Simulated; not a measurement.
# InO4, a composed functional: a self-consistent calculation at fixed positions

Program: an electronic-structure code (development build), plane waves with its own PAW datasets. The system is an isolated atom, molecule or cluster in a periodic box.

## Input

Lengths are in Å, energies in eV and positions fractional. Keys for the starting density, mixing and convergence are left out.

```yaml
crystal:
  lattice:
    - [14.52794, 0.0, 0.0]
    - [0.0, 14.374798, 0.0]
    - [0.0, 0.0, 14.210082]
  atoms:
    - { symbol: In, position: [0.492962892, 0.484175404, 0.540609097] }
    - { symbol: O, position: [0.595103039, 0.440872791, 0.585504479] }
    - { symbol: O, position: [0.404896961, 0.409210532, 0.551923314] }
    - { symbol: O, position: [0.513686805, 0.50063026, 0.413953895] }
    - { symbol: O, position: [0.469201874, 0.590789468, 0.586046105] }
kpoints:
  mp_grid: { grid: [1, 1, 1], shift: [0.0, 0.0, 0.0] }
magnetization:
  spin_polarized: false
scf:
  occupations: { method: gaussian, width: 0.0222 }
  lower_state_search: "off"
hamiltonian:
  pseudopotentials: { kind: paw }
  xc: { exchange: r2scan, correlation: pbe }
total_charge: 1
basis:
  ecutwfc: 500
```

## Result

- Free energy: -7852.4239 eV per cell, -1570.4848 eV per atom (its zero depends on the PAW datasets)
- Energy extrapolated to zero smearing: -7852.4239 eV per cell
- Valence electrons: 36
- k-points at the start of the run: 1
- Spin: not polarised

Electrons near each atom are the smooth valence density's integral over a sphere (radii in Å: In 1.40, O 0.95). The spheres may overlap, only waves up to 11 Å⁻¹ are summed, and the values aren't ionic charges.

| Atom | Electrons |
|---|---|
| In 1 | 13.74 |
| O 2 | 5.43 |
| O 3 | 5.49 |
| O 4 | 5.31 |
| O 5 | 5.47 |

Long-wave Fourier components of the smooth valence density, as its integral over the cell times exp(-iG·r), in electrons:

| h k l | d, Å | Re | Im |
|---|---|---|---|
| 1 0 0 | 14.528 | -33.2 | -1.15 |
| 0 1 0 | 14.375 | -33.0 | -3.28 |
| 0 0 1 | 14.210 | -32.1 | 7.87 |
| 1 1 0 | 10.218 | 30.5 | 3.04 |
| 1 -1 0 | 10.218 | 30.6 | -1.73 |
| 1 0 1 | 10.159 | 30.0 | -5.55 |
| 1 0 -1 | 10.159 | 29.3 | 8.16 |
| 0 1 1 | 10.106 | 30.3 | -3.58 |
| 0 1 -1 | 10.106 | 28.7 | 9.92 |
| 1 1 1 | 8.296 | -27.7 | 2.99 |
| 1 1 -1 | 8.296 | -26.5 | -9.38 |
| 1 -1 1 | 8.296 | -27.2 | 7.05 |
| 1 -1 -1 | 8.296 | -27.7 | -4.02 |
| 2 0 0 | 7.264 | 25.9 | 2.13 |

This state isn't known to be the ground state.
